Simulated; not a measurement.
# Hf2Pd, a composed functional: a self-consistent calculation at fixed positions

Program: an electronic-structure code (development build), plane waves with its own PAW datasets. The cell is a known structure type with other elements put in, then strained and with its atoms displaced. It was generated, and needn't be a real material.

## Input

Lengths are in Å, energies in eV and positions fractional. Keys for the starting density, mixing and convergence are left out.

```yaml
crystal:
  lattice:
    - [-0.15513, 3.531671, -0.111665]
    - [3.477109, -0.15513, -0.03248]
    - [1.714451, 1.872069, -5.93333]
  atoms:
    - { symbol: Hf, position: [0.445206, 0.296154, 0.333327] }
    - { symbol: Hf, position: [0.721509, 0.596338, 0.683897] }
    - { symbol: Pd, position: [0.077896, 0.887415, 0.012207] }
kpoints:
  mp_grid: { grid: [4, 4, 2], shift: [0, 0, 0] }
magnetization:
  spin_polarized: false
scf:
  occupations: { method: fermi_dirac, width: 0.0429 }
hamiltonian:
  pseudopotentials: { kind: paw }
  xc:
    exchange: pbe
    correlation: pbe
    exx: { coeff: 0.148, omega: 0.279 }
basis:
  ecutwfc: 420
```

## Result

The hybrid ran on the mesh above. Its free energy and density were then corrected to a 5×5×3 mesh, by adding the change that a PBE run showed between the two meshes.

- Free energy: -38417.8389 eV per cell, -12805.9463 eV per atom (its zero depends on the PAW datasets)
- Valence electrons: 70
- k-points at the start of the run: 20
- Spin: not polarised

Electrons near each atom are the smooth valence density's integral over a sphere (radii in Å: Hf 1.40, Pd 1.40). The spheres may overlap, only waves up to 11 Å⁻¹ are summed, and the values aren't ionic charges.

| Atom | Electrons |
|---|---|
| Hf 1 | 23.70 |
| Hf 2 | 23.68 |
| Pd 3 | 17.20 |

Long-wave Fourier components of the smooth valence density, as its integral over the cell times exp(-iG·r), in electrons:

| h k l | d, Å | Re | Im |
|---|---|---|---|
| 0 0 1 | 5.851 | -4.89 | -0.10 |
| 1 0 1 | 3.428 | -1.28 | 1.03 |
| 0 1 1 | 3.344 | -5.92 | 2.79 |
| 1 0 0 | 3.309 | -9.42 | 5.95 |
| 0 1 0 | 3.303 | -10.8 | 1.06 |
| 0 0 2 | 2.926 | -8.51 | 0.40 |
| 1 0 2 | 2.699 | 34.3 | -25.2 |
| 0 1 2 | 2.621 | 39.3 | 12.6 |
| 1 -1 0 | 2.587 | 23.8 | -32.9 |
| 0 1 -1 | 2.562 | 35.2 | 18.7 |
| 1 0 -1 | 2.532 | 35.6 | -17.4 |
| 1 -1 1 | 2.393 | -6.41 | 2.95 |
| 1 1 1 | 2.365 | 36.3 | -5.34 |
| 1 -1 -1 | 2.340 | -3.54 | -0.33 |

This state isn't known to be the ground state.
